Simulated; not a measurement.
# La2Ni2Mg4, r2SCAN +U with spin-orbit coupling: a self-consistent calculation at fixed positions

Program: an electronic-structure code (development build), plane waves with its own PAW datasets. The cell is strained, with displaced atoms. It was generated, and needn't be a real material.

## Input

Lengths are in Å, energies in eV and positions fractional. Keys for the starting density, mixing and convergence are left out.

```yaml
crystal:
  lattice:
    - [4.260427, -2.0e-06, -3.5e-05]
    - [2.130216, -5.192744, -2.2e-05]
    - [6.8e-05, -8.0e-06, -8.426951]
  atoms:
    - { symbol: La, position: [0.434147, 0.114724, 0.74842] }
    - { symbol: La, position: [0.558682, 0.877097, 0.252694] }
    - { symbol: Ni, position: [0.710106, 0.562063, 0.756672], spin: 2, spin_axis: [1.0e-05, 0.0, -1.0] }
    - { symbol: Ni, position: [0.261135, 0.463847, 0.254638], spin: 2, spin_axis: [1.0e-05, 0.0, -1.0] }
    - { symbol: Mg, position: [0.169772, 0.681222, 0.947625] }
    - { symbol: Mg, position: [0.850775, 0.307468, 0.44312] }
    - { symbol: Mg, position: [0.851095, 0.311432, 0.058223] }
    - { symbol: Mg, position: [0.14372, 0.690603, 0.560695] }
kpoints:
  mp_grid: { grid: [5, 4, 2], shift: [0.0, 0.5, 0.5] }
magnetization:
  noncollinear: true
  spin_orbit: true
scf:
  occupations: { method: fermi_dirac }
hamiltonian:
  pseudopotentials: { kind: paw_fr }
  xc: r2scan
  hubbard:
    projectors: all-electron-ortho-atomic
    sites: [{ species: Ni, l: d, u_eff: 2.97 }]
basis:
  ecutwfc: 500
```

## Result

- Free energy: -31893.3346 eV per cell, -3986.6668 eV per atom (its zero depends on the PAW datasets)
- Energy extrapolated to zero smearing: -31893.2522 eV per cell
- Valence electrons: 98
- k-points at the start of the run: 40
- Spin: spinor wavefunctions, with every site's spin moment under 0.01 μB

Electrons near each atom are the smooth valence density's integral over a sphere (radii in Å: La 1.40, Ni 1.38, Mg 1.40). The spheres may overlap, only waves up to 11 Å⁻¹ are summed, and the values aren't ionic charges.

| Atom | Electrons |
|---|---|
| La 1 | 8.16 |
| La 2 | 8.17 |
| Ni 3 | 17.58 |
| Ni 4 | 17.58 |
| Mg 5 | 8.98 |
| Mg 6 | 8.93 |
| Mg 7 | 8.93 |
| Mg 8 | 8.96 |

Eigenvalues of the Hubbard occupation matrices (spin and orbital together):

- Ni 3 3d: 0.89 0.90 0.91 0.91 0.92 0.92 0.92 0.92 0.93 0.93
- Ni 4 3d: 0.90 0.90 0.90 0.91 0.91 0.91 0.93 0.93 0.93 0.93

Long-wave Fourier components of the smooth valence density, as its integral over the cell times exp(-iG·r), in electrons:

| h k l | d, Å | Re | Im |
|---|---|---|---|
| 0 0 1 | 8.427 | 0.11 | -0.12 |
| 0 1 0 | 5.193 | -33.3 | 2.65 |
| 0 1 1 | 4.421 | -12.4 | 1.29 |
| 0 1 -1 | 4.421 | 10.5 | -0.54 |
| 0 0 2 | 4.213 | -19.1 | 1.56 |
| 1 1 0 | 3.942 | 1.86 | -0.75 |
| 1 0 0 | 3.942 | 2.63 | -1.08 |
| 1 1 1 | 3.570 | 17.3 | -1.29 |
| 1 0 1 | 3.570 | -17.3 | -2.59 |
| 1 1 -1 | 3.570 | -16.0 | -1.52 |
| 1 0 -1 | 3.570 | 15.5 | 3.04 |
| 0 1 2 | 3.272 | 12.2 | -4.17 |
| 0 1 -2 | 3.272 | 11.9 | -0.65 |
| 1 1 2 | 2.878 | 23.2 | 0.12 |

This state isn't known to be the ground state.
